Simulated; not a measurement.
# Si2As2Ta2, r2SCAN: a self-consistent calculation at fixed positions

Program: an electronic-structure code (development build), plane waves with its own PAW datasets. The cell matches entry 9008349 of the Crystallography Open Database, at 0.977 times its volume per atom.

## Input

Lengths are in Å, energies in eV and positions fractional. Keys for the starting density, mixing and convergence are left out.

```yaml
crystal:
  lattice:
    - [3.471337, 0.0, 0.0]
    - [0.0, 3.471337, 0.0]
    - [0.0, 0.0, 7.794883]
  atoms:
    - { symbol: Si, position: [0.0, 0.0, 0.0] }
    - { symbol: Si, position: [0.5, 0.5, 0.0] }
    - { symbol: As, position: [0.5, 0.0, 0.609] }
    - { symbol: As, position: [0.0, 0.5, 0.391] }
    - { symbol: Ta, position: [0.5, 0.0, 0.256] }
    - { symbol: Ta, position: [0.0, 0.5, 0.744] }
kpoints:
  mp_grid: { grid: [5, 5, 3], shift: [0.0, 0.0, 0.0] }
magnetization:
  spin_polarized: false
scf:
  occupations: { method: cold, width: 0.0215 }
  lower_state_search: "off"
hamiltonian:
  pseudopotentials: { kind: paw }
  xc: r2scan
basis:
  ecutwfc: 500
```

## Result

- Free energy: -30899.1929 eV per cell, -5149.8655 eV per atom (its zero depends on the PAW datasets)
- Energy extrapolated to zero smearing: -30899.1926 eV per cell
- Valence electrons: 64
- k-points at the start of the run: 12
- Spin: not polarised

Electrons near each atom are the smooth valence density's integral over a sphere (radii in Å: Si 1.40, As 1.40, Ta 1.40). The spheres may overlap, only waves up to 11 Å⁻¹ are summed, and the values aren't ionic charges.

| Atom | Electrons |
|---|---|
| Si 1 | 3.90 |
| Si 2 | 3.90 |
| As 3 | 14.37 |
| As 4 | 14.37 |
| Ta 5 | 11.40 |
| Ta 6 | 11.40 |

Long-wave Fourier components of the smooth valence density, as its integral over the cell times exp(-iG·r), in electrons:

| h k l | d, Å | Re | Im |
|---|---|---|---|
| 0 0 1 | 7.795 | -15.9 | 0.00 |
| 0 0 2 | 3.897 | -8.48 | 0.00 |
| 0 1 1 | 3.171 | 0.00 | -0.83 |
| 0 1 -1 | 3.171 | 0.00 | 0.83 |
| 1 0 1 | 3.171 | 0.00 | 0.83 |
| 1 0 -1 | 3.171 | 0.00 | -0.83 |
| 0 0 3 | 2.598 | 10.9 | 0.00 |
| 0 1 2 | 2.592 | 0.00 | -17.0 |
| 0 1 -2 | 2.592 | 0.00 | 17.0 |
| 1 0 2 | 2.592 | 0.00 | 17.0 |
| 1 0 -2 | 2.592 | 0.00 | -17.0 |
| 1 1 0 | 2.455 | -26.3 | 0.00 |
| 1 -1 0 | 2.455 | -26.3 | 0.00 |
| 1 1 1 | 2.341 | 14.0 | 0.00 |

This state isn't known to be the ground state.
